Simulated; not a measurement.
# PbPt3, a composed functional: a self-consistent calculation at fixed positions

Program: an electronic-structure code (development build), plane waves with its own PAW datasets. The cell matches entry 1538799 of the Crystallography Open Database, at 1.048 times its volume per atom.

## Input

Lengths are in Å, energies in eV and positions fractional. Keys for the starting density, mixing and convergence are left out.

```yaml
crystal:
  lattice:
    - [4.108176, 0.0, 0.0]
    - [0.0, 4.108176, 0.0]
    - [0.0, 0.0, 4.108176]
  atoms:
    - { symbol: Pb, position: [0.0, 0.0, 0.0] }
    - { symbol: Pt, position: [0.0, 0.5, 0.5] }
    - { symbol: Pt, position: [0.5, 0.0, 0.5] }
    - { symbol: Pt, position: [0.5, 0.5, 0.0] }
kpoints:
  mp_grid: { grid: [5, 5, 5], shift: [0.5, 0.5, 0.5] }
magnetization:
  spin_polarized: false
scf:
  occupations: { method: fermi_dirac }
  lower_state_search: "off"
hamiltonian:
  pseudopotentials: { kind: paw }
  xc: { exchange: r2scan, correlation: pbesol }
basis:
  ecutwfc: 500
```

## Result

- Free energy: -49587.3717 eV per cell, -12396.8429 eV per atom (its zero depends on the PAW datasets)
- Energy extrapolated to zero smearing: -49587.3533 eV per cell
- Valence electrons: 68
- k-points at the start of the run: 10
- Spin: not polarised

Electrons near each atom are the smooth valence density's integral over a sphere (radii in Å: Pb 1.40, Pt 1.40). The spheres may overlap, only waves up to 11 Å⁻¹ are summed, and the values aren't ionic charges.

| Atom | Electrons |
|---|---|
| Pb 1 | 12.12 |
| Pt 2 | 17.01 |
| Pt 3 | 17.01 |
| Pt 4 | 17.01 |

Long-wave Fourier components of the smooth valence density, as its integral over the cell times exp(-iG·r), in electrons:

| h k l | d, Å | Re | Im |
|---|---|---|---|
| 0 0 1 | 4.108 | -3.98 | 0.00 |
| 0 1 0 | 4.108 | -3.98 | 0.00 |
| 1 0 0 | 4.108 | -3.98 | 0.00 |
| 0 1 1 | 2.905 | -3.36 | 0.00 |
| 0 1 -1 | 2.905 | -3.36 | 0.00 |
| 1 0 1 | 2.905 | -3.36 | 0.00 |
| 1 0 -1 | 2.905 | -3.36 | 0.00 |
| 1 1 0 | 2.905 | -3.36 | 0.00 |
| 1 -1 0 | 2.905 | -3.36 | 0.00 |
| 1 1 1 | 2.372 | 30.7 | 0.00 |
| 1 1 -1 | 2.372 | 30.7 | 0.00 |
| 1 -1 1 | 2.372 | 30.7 | 0.00 |
| 1 -1 -1 | 2.372 | 30.7 | 0.00 |
| 0 0 2 | 2.054 | 24.6 | 0.00 |

This state isn't known to be the ground state.
